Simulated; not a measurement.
# Br6B2, r2SCAN: a self-consistent calculation at fixed positions

Program: an electronic-structure code (development build), plane waves with its own PAW datasets. The cell is a known structure type with other elements put in, then strained and with its atoms displaced. It was generated, and needn't be a real material.

## Input

Lengths are in Å, energies in eV and positions fractional. Keys for the starting density, mixing and convergence are left out.

```yaml
crystal:
  lattice:
    - [2.915218, 5.331358, 0.024051]
    - [3.184966, -5.48724, -0.05156]
    - [2.013102, -0.093886, -5.884803]
  atoms:
    - { symbol: Br, position: [0.41954, 0.063158, 0.241765] }
    - { symbol: Br, position: [0.917416, 0.588937, 0.758181] }
    - { symbol: Br, position: [0.560657, 0.905592, 0.777025] }
    - { symbol: Br, position: [0.073791, 0.429873, 0.226628] }
    - { symbol: Br, position: [0.216386, 0.220809, 0.786204] }
    - { symbol: Br, position: [0.780629, 0.792278, 0.218985] }
    - { symbol: B, position: [0.163863, 0.83926, 0.99881] }
    - { symbol: B, position: [0.82139, 0.161085, 0.993807] }
kpoints:
  mp_grid: { grid: [4, 4, 3], shift: [0.5, 0.5, 0.5] }
magnetization:
  spin_polarized: false
scf:
  occupations: { method: fermi_dirac }
  lower_state_search: "off"
hamiltonian:
  pseudopotentials: { kind: paw }
  xc: r2scan
basis:
  ecutwfc: 500
```

## Result

- Free energy: -17068.3484 eV per cell, -2133.5435 eV per atom (its zero depends on the PAW datasets)
- Energy extrapolated to zero smearing: -17068.3482 eV per cell
- Valence electrons: 48
- k-points at the start of the run: 24
- Spin: not polarised

Electrons near each atom are the smooth valence density's integral over a sphere (radii in Å: Br 1.40, B 1.15). The spheres may overlap, only waves up to 11 Å⁻¹ are summed, and the values aren't ionic charges.

| Atom | Electrons |
|---|---|
| Br 1 | 6.01 |
| Br 2 | 6.00 |
| Br 3 | 6.02 |
| Br 4 | 6.01 |
| Br 5 | 6.04 |
| Br 6 | 6.05 |
| B 7 | 2.12 |
| B 8 | 2.11 |

Long-wave Fourier components of the smooth valence density, as its integral over the cell times exp(-iG·r), in electrons:

| h k l | d, Å | Re | Im |
|---|---|---|---|
| 0 0 1 | 5.875 | 9.13 | 0.02 |
| 1 -1 0 | 5.404 | -3.56 | 0.15 |
| 0 1 0 | 5.176 | 4.38 | 1.32 |
| 1 0 0 | 4.994 | 3.73 | -0.21 |
| 0 1 1 | 4.637 | 2.57 | -0.57 |
| 1 0 1 | 4.465 | 2.46 | -0.22 |
| 1 -1 -1 | 4.005 | -1.25 | -0.08 |
| 1 -1 1 | 3.950 | -0.36 | 1.47 |
| 0 1 -1 | 3.408 | 1.65 | 0.46 |
| 1 0 -1 | 3.372 | 0.98 | 0.04 |
| 1 -2 0 | 3.115 | -1.26 | 0.23 |
| 1 1 1 | 3.003 | 2.47 | 0.03 |
| 1 -2 -1 | 2.997 | 14.5 | 0.73 |
| 2 -1 0 | 2.997 | -0.64 | -0.18 |

This state isn't known to be the ground state.
